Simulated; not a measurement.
# FeAs, r2SCAN: a self-consistent calculation at fixed positions

Program: an electronic-structure code (development build), plane waves with its own PAW datasets. The cell is a known structure type with other elements put in, at an estimated volume. It was generated, and needn't be a real material.

## Input

Lengths are in Å, energies in eV and positions fractional. Keys for the starting density, mixing and convergence are left out.

```yaml
crystal:
  lattice:
    - [0.0, 2.630373, 2.630373]
    - [2.630373, 0.0, 2.630373]
    - [2.630373, 2.630373, 0.0]
  atoms:
    - { symbol: Fe, position: [0.0, 0.0, 0.0] }
    - { symbol: As, position: [0.5, 0.5, 0.5] }
kpoints:
  mp_grid: { grid: [6, 6, 6], shift: [0.0, 0.0, 0.0] }
magnetization:
  spin_polarized: false
scf:
  occupations: { method: fermi_dirac }
  lower_state_search: "off"
hamiltonian:
  pseudopotentials: { kind: paw }
  xc: r2scan
basis:
  ecutwfc: 500
```

## Result

- Free energy: -9348.5612 eV per cell, -4674.2806 eV per atom (its zero depends on the PAW datasets)
- Energy extrapolated to zero smearing: -9348.4928 eV per cell
- Valence electrons: 31
- k-points at the start of the run: 16
- Spin: not polarised

Electrons near each atom are the smooth valence density's integral over a sphere (radii in Å: Fe 1.40, As 1.40). The spheres may overlap, only waves up to 11 Å⁻¹ are summed, and the values aren't ionic charges.

| Atom | Electrons |
|---|---|
| Fe 1 | 15.37 |
| As 2 | 14.04 |

Long-wave Fourier components of the smooth valence density, as its integral over the cell times exp(-iG·r), in electrons:

| h k l | d, Å | Re | Im |
|---|---|---|---|
| 0 0 1 | 3.037 | 1.39 | 0.00 |
| 0 1 0 | 3.037 | 1.39 | 0.00 |
| 1 0 0 | 3.037 | 1.39 | 0.00 |
| 1 1 1 | 3.037 | 1.39 | 0.00 |
| 0 1 1 | 2.630 | 19.6 | 0.00 |
| 1 0 1 | 2.630 | 19.6 | 0.00 |
| 1 1 0 | 2.630 | 19.6 | 0.00 |
| 0 1 -1 | 1.860 | 14.5 | 0.00 |
| 1 0 -1 | 1.860 | 14.5 | 0.00 |
| 1 1 2 | 1.860 | 14.5 | 0.00 |
| 1 2 1 | 1.860 | 14.5 | 0.00 |
| 1 -1 0 | 1.860 | 14.5 | 0.00 |
| 2 1 1 | 1.860 | 14.5 | 0.00 |
| 0 1 2 | 1.586 | 1.01 | 0.00 |

This state isn't known to be the ground state.
